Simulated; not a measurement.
# LiAl3, PBE: a self-consistent calculation at fixed positions

Program: an electronic-structure code (development build), plane waves with its own PAW datasets. The cell is a known structure type with other elements put in, then strained and with its atoms displaced. It was generated, and needn't be a real material.

## Input

Lengths are in Å, energies in eV and positions fractional. Keys for the starting density, mixing and convergence are left out.

```yaml
crystal:
  lattice:
    - [-0.080624, 3.848952, -0.065909]
    - [3.700441, -0.080624, -0.006663]
    - [1.817316, 1.957433, -4.204786]
  atoms:
    - { symbol: Li, position: [0.485389, 0.510324, 0.015996] }
    - { symbol: Al, position: [0.042495, 0.01798, 0.010632] }
    - { symbol: Al, position: [0.719533, 0.213198, 0.51742] }
    - { symbol: Al, position: [0.20521, 0.634605, 0.5421] }
kpoints:
  mp_grid: { grid: [5, 5, 4], shift: [0.0, 0.5, 0.0] }
magnetization:
  spin_polarized: false
scf:
  occupations: { method: fermi_dirac }
  lower_state_search: "off"
hamiltonian:
  pseudopotentials: { kind: paw }
  xc: pbe
basis:
  ecutwfc: 420
```

## Result

- Free energy: -1816.6345 eV per cell, -454.1586 eV per atom (its zero depends on the PAW datasets)
- Energy extrapolated to zero smearing: -1816.6067 eV per cell
- Valence electrons: 12
- k-points at the start of the run: 51
- Spin: not polarised

Electrons near each atom are the smooth valence density's integral over a sphere (radii in Å: Li 1.40, Al 1.40). The spheres may overlap, only waves up to 11 Å⁻¹ are summed, and the values aren't ionic charges.

| Atom | Electrons |
|---|---|
| Li 1 | 3.13 |
| Al 2 | 2.21 |
| Al 3 | 2.30 |
| Al 4 | 2.32 |

Long-wave Fourier components of the smooth valence density, as its integral over the cell times exp(-iG·r), in electrons:

| h k l | d, Å | Re | Im |
|---|---|---|---|
| 0 0 1 | 4.167 | 0.96 | 0.20 |
| 1 0 1 | 3.538 | -1.15 | -0.29 |
| 1 0 0 | 3.446 | -1.14 | -0.42 |
| 0 1 1 | 3.386 | -0.91 | 0.27 |
| 0 1 0 | 3.374 | -1.64 | -0.18 |
| 1 -1 0 | 2.724 | 1.48 | 0.40 |
| 1 1 1 | 2.610 | 1.58 | -0.46 |
| 1 -1 1 | 2.303 | 1.58 | 0.10 |
| 1 0 2 | 2.290 | -1.61 | 0.23 |
| 1 -1 -1 | 2.258 | 1.44 | 0.41 |
| 1 1 2 | 2.239 | 1.45 | -0.29 |
| 0 1 2 | 2.226 | -1.58 | 0.45 |
| 0 1 -1 | 2.216 | -1.67 | -0.05 |
| 1 0 -1 | 2.215 | -1.63 | -0.28 |

This state isn't known to be the ground state.
